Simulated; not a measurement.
# H4Rh2Co2, LDA: a self-consistent calculation at fixed positions

Program: an electronic-structure code (development build), plane waves with its own PAW datasets. The cell is a known structure type with other elements put in, then strained and with its atoms displaced. It was generated, and needn't be a real material.

## Input

Lengths are in Å, energies in eV and positions fractional. Keys for the starting density, mixing and convergence are left out.

```yaml
crystal:
  lattice:
    - [4.485445, -0.015201, 0.054761]
    - [-0.564289, 4.537386, 0.031353]
    - [0.032975, 0.023146, 2.828592]
  atoms:
    - { symbol: H, position: [0.991944, 0.99837, 0.997362] }
    - { symbol: Rh, position: [0.27461, 0.235815, 0.509013], spin: 1, spin_axis: [0.01166, 0.00818, 0.9999] }
    - { symbol: Rh, position: [0.723794, 0.773182, 0.502053], spin: -1, spin_axis: [0.01166, 0.00818, 0.9999] }
    - { symbol: H, position: [0.505782, 0.99723, 0.999926] }
    - { symbol: H, position: [0.00389, 0.498841, 0.502669] }
    - { symbol: H, position: [0.496305, 0.50024, 0.004237] }
    - { symbol: Co, position: [0.197781, 0.72942, 0.001588], spin: 3, spin_axis: [0.01166, 0.00818, 0.9999] }
    - { symbol: Co, position: [0.799673, 0.260769, 0.998664], spin: -3, spin_axis: [0.01166, 0.00818, 0.9999] }
kpoints:
  mp_grid: { grid: [4, 4, 6], shift: [0.0, 0.5, 0.0] }
magnetization:
  noncollinear: true
  spin_orbit: false
scf:
  occupations: { method: fermi_dirac }
hamiltonian:
  pseudopotentials: { kind: paw }
  xc: lda
total_charge: -1
basis:
  ecutwfc: 420
```

## Result

- Free energy: -22726.3470 eV per cell, -2840.7934 eV per atom (its zero depends on the PAW datasets)
- Energy extrapolated to zero smearing: -22726.2191 eV per cell
- Valence electrons: 73
- k-points at the start of the run: 48
- Spin: spinor wavefunctions
- Total spin moment of the cell: about (0.0, 0.0, -0.1) μB

Electrons near each atom are the smooth valence density's integral over a sphere (radii in Å: H 0.66, Rh 1.40, Co 1.39). The spheres may overlap, only waves up to 11 Å⁻¹ are summed, and the values aren't ionic charges. The spin moments are the program's own, under a smooth weight round each atom that overlaps its neighbours', so an atom can show some of a neighbour's spin and they needn't add up to the total.

| Atom | Electrons | Spin moment (x, y, z), μB |
|---|---|---|
| H 1 | 0.76 | 0.00, 0.00, -0.01 |
| Rh 2 | 16.72 | 0.00, 0.00, 0.00 |
| Rh 3 | 16.73 | 0.00, 0.00, -0.01 |
| H 4 | 0.71 | 0.00, 0.00, -0.01 |
| H 5 | 0.71 | 0.00, 0.00, 0.00 |
| H 6 | 0.66 | 0.00, 0.00, 0.00 |
| Co 7 | 17.39 | 0.00, 0.00, 0.18 |
| Co 8 | 17.45 | 0.00, 0.00, -0.22 |

Long-wave Fourier components of the smooth valence density, as its integral over the cell times exp(-iG·r), in electrons:

| h k l | d, Å | Re | Im |
|---|---|---|---|
| 0 1 0 | 4.535 | 0.33 | -0.17 |
| 1 0 0 | 4.448 | 4.94 | 0.08 |
| 1 -1 0 | 3.399 | -3.51 | 1.47 |
| 1 1 0 | 2.991 | 1.72 | 1.48 |
| 0 0 1 | 2.828 | 5.30 | 0.70 |
| 0 1 1 | 2.418 | -2.58 | 0.07 |
| 1 0 1 | 2.415 | 8.94 | 0.03 |
| 0 1 -1 | 2.382 | -3.70 | -0.09 |
| 1 0 -1 | 2.359 | 8.43 | 0.17 |
| 0 2 0 | 2.268 | -34.5 | -0.38 |
| 2 0 0 | 2.224 | -29.8 | -0.41 |
| 1 -1 1 | 2.181 | -33.8 | 0.53 |
| 1 -1 -1 | 2.166 | -33.6 | -0.50 |
| 1 -2 0 | 2.133 | 3.07 | 0.50 |

A later search on this cell and these settings reached a state 1.6 meV per atom lower, so the state above isn't the ground state.
